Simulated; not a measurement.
# Co4Nd2B4, LDA +U: a self-consistent calculation at fixed positions

Program: an electronic-structure code (development build), plane waves with its own PAW datasets. The cell is a known structure type with other elements put in, at an estimated volume. It was generated, and needn't be a real material.

## Input

Lengths are in Å, energies in eV and positions fractional. Keys for the starting density, mixing and convergence are left out.

```yaml
crystal:
  lattice:
    - [0.0, 3.69419396, 0.0]
    - [3.69419396, 0.0, 0.0]
    - [3.69419396, 3.69419396, -9.11542518]
  atoms:
    - { symbol: Co, position: [0.75, 0.25, 0.25], spin: 3.0 }
    - { symbol: Co, position: [0.75, 0.25, 0.75], spin: 3.0 }
    - { symbol: Co, position: [0.25, 0.75, 0.25], spin: 3.0 }
    - { symbol: Co, position: [0.25, 0.75, 0.75], spin: 3.0 }
    - { symbol: Nd, position: [0.0, 0.0, 0.0], spin: 3.0 }
    - { symbol: Nd, position: [0.0, 0.0, 0.5], spin: 3.0 }
    - { symbol: B, position: [0.362, 0.362, 0.138] }
    - { symbol: B, position: [0.362, 0.362, 0.638] }
    - { symbol: B, position: [0.638, 0.638, 0.362] }
    - { symbol: B, position: [0.638, 0.638, 0.862] }
kpoints:
  mp_grid: { grid: [5, 5, 2], shift: [0.5, 0.5, 0.0] }
magnetization:
  spin_polarized: true
  magnetic_field: 135.7
scf:
  occupations: { method: fermi_dirac }
hamiltonian:
  pseudopotentials: { kind: paw }
  xc: lda
  hubbard:
    projectors: all-electron-ortho-atomic
    sites:
      - { species: Co, l: d, u_eff: 1.0 }
      - { species: Nd, l: f, u_eff: 3.53 }
basis:
  ecutwfc: 420
```

## Result

- Free energy: -35136.9776 eV per cell, -3513.6978 eV per atom (its zero depends on the PAW datasets)
- Energy extrapolated to zero smearing: -35136.9171 eV per cell
- Valence electrons: 108
- k-points at the start of the run: 26 (the crystal's symmetry wasn't imposed)
- Spin: collinear
- Total spin moment of the cell: about 6.1 μB

Electrons near each atom are the smooth valence density's integral over a sphere (radii in Å: Co 1.39, Nd 1.40, B 1.15). The spheres may overlap, only waves up to 11 Å⁻¹ are summed, and the values aren't ionic charges. The spin moments are the program's own, from other spheres that don't overlap.

| Atom | Electrons | Spin moment, μB |
|---|---|---|
| Co 1 | 17.24 | -0.02 |
| Co 2 | 17.24 | -0.08 |
| Co 3 | 17.24 | -0.08 |
| Co 4 | 17.24 | -0.02 |
| Nd 5 | 11.55 | 2.99 |
| Nd 6 | 11.55 | 2.99 |
| B 7 | 2.75 | 0.00 |
| B 8 | 2.75 | 0.00 |
| B 9 | 2.75 | 0.00 |
| B 10 | 2.75 | 0.00 |

Long-wave Fourier components of the smooth valence density, as its integral over the cell times exp(-iG·r), in electrons:

| h k l | d, Å | Re | Im |
|---|---|---|---|
| 0 0 2 | 4.558 | -41.2 | 0.00 |
| 0 1 0 | 3.424 | 11.0 | 0.00 |
| 0 1 2 | 3.424 | 11.0 | 0.00 |
| 1 0 0 | 3.424 | 11.0 | 0.00 |
| 1 0 2 | 3.424 | 11.0 | 0.00 |
| 1 1 2 | 2.612 | -31.8 | 0.00 |
| 1 -1 0 | 2.612 | -31.8 | 0.00 |
| 0 1 4 | 2.347 | 11.7 | 0.00 |
| 0 1 -2 | 2.347 | 11.7 | 0.00 |
| 1 0 4 | 2.347 | 11.7 | 0.00 |
| 1 0 -2 | 2.347 | 11.7 | 0.00 |
| 0 0 4 | 2.279 | 47.7 | 0.00 |
| 1 1 0 | 2.266 | 50.1 | 0.00 |
| 1 1 4 | 2.266 | 50.1 | 0.00 |

This state isn't known to be the ground state. An open f shell has many self-consistent states, and a run often ends in a higher one.
